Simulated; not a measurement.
# Gd2Ba4H2, PBE +U: a self-consistent calculation at fixed positions

Program: an electronic-structure code (development build), plane waves with its own PAW datasets. The cell is a known structure type with other elements put in, at an estimated volume. It was generated, and needn't be a real material.

## Input

Lengths are in Å, energies in eV and positions fractional. Keys for the starting density, mixing and convergence are left out.

```yaml
crystal:
  lattice:
    - [4.31104132, 0.0, 0.0]
    - [-2.15552066, 3.73347328, 0.0]
    - [0.0, -4.97795638, 14.62926978]
  atoms:
    - { symbol: Gd, position: [0.5, 0.0, 0.25] }
    - { symbol: Gd, position: [0.5, 0.0, 0.75] }
    - { symbol: Ba, position: [0.24004, 0.48008, 0.36006] }
    - { symbol: Ba, position: [0.24004, 0.48008, 0.86006] }
    - { symbol: Ba, position: [0.75996, 0.51992, 0.13994] }
    - { symbol: Ba, position: [0.75996, 0.51992, 0.63994] }
    - { symbol: H, position: [0.0, 0.0, 0.0] }
    - { symbol: H, position: [0.0, 0.0, 0.5] }
kpoints:
  mp_grid: { grid: [5, 5, 2], shift: [0.0, 0.5, 0.0] }
magnetization:
  spin_polarized: true
scf:
  occupations: { method: fermi_dirac, width: 0.0356 }
hamiltonian:
  pseudopotentials: { kind: paw }
  xc: pbe
  hubbard:
    projectors: all-electron-ortho-atomic
    sites: [{ species: Gd, l: f, u_eff: 3.97 }]
basis:
  ecutwfc: 420
```

## Result

- Free energy: -42486.5125 eV per cell, -5310.8141 eV per atom (its zero depends on the PAW datasets)
- Energy extrapolated to zero smearing: -42486.4976 eV per cell
- Valence electrons: 78
- k-points at the start of the run: 26 (the crystal's symmetry wasn't imposed)
- Spin: collinear
- Total spin moment of the cell: about 15.9 μB

Electrons near each atom are the smooth valence density's integral over a sphere (radii in Å: Gd 1.40, Ba 1.40, H 0.66). The spheres may overlap, only waves up to 11 Å⁻¹ are summed, and the values aren't ionic charges. The spin moments are the program's own, from other spheres that don't overlap.

| Atom | Electrons | Spin moment, μB |
|---|---|---|
| Gd 1 | 16.18 | 7.31 |
| Gd 2 | 16.18 | 7.31 |
| Ba 3 | 7.55 | 0.06 |
| Ba 4 | 7.55 | 0.07 |
| Ba 5 | 7.55 | 0.06 |
| Ba 6 | 7.55 | 0.07 |
| H 7 | 0.55 | 0.01 |
| H 8 | 0.55 | 0.01 |

Long-wave Fourier components of the smooth valence density, as its integral over the cell times exp(-iG·r), in electrons:

| h k l | d, Å | Re | Im |
|---|---|---|---|
| 0 0 2 | 7.315 | -36.5 | 0.00 |
| 0 1 -2 | 3.681 | -21.2 | 0.00 |
| 1 0 0 | 3.681 | -21.2 | 0.00 |
| 1 -1 0 | 3.681 | -21.2 | 0.00 |
| 0 0 4 | 3.657 | 8.96 | 0.00 |
| 0 1 0 | 3.534 | 7.78 | 0.00 |
| 1 0 -2 | 3.534 | 7.81 | 0.00 |
| 1 -1 2 | 3.534 | 7.81 | 0.00 |
| 1 0 2 | 3.087 | 36.4 | 0.00 |
| 1 -1 -2 | 3.087 | 36.4 | 0.00 |
| 0 1 -4 | 3.087 | 36.4 | 0.00 |
| 0 1 2 | 2.844 | -14.7 | 0.00 |
| 1 0 -4 | 2.844 | -14.7 | 0.00 |
| 1 -1 4 | 2.844 | -14.7 | 0.00 |

This state isn't known to be the ground state.
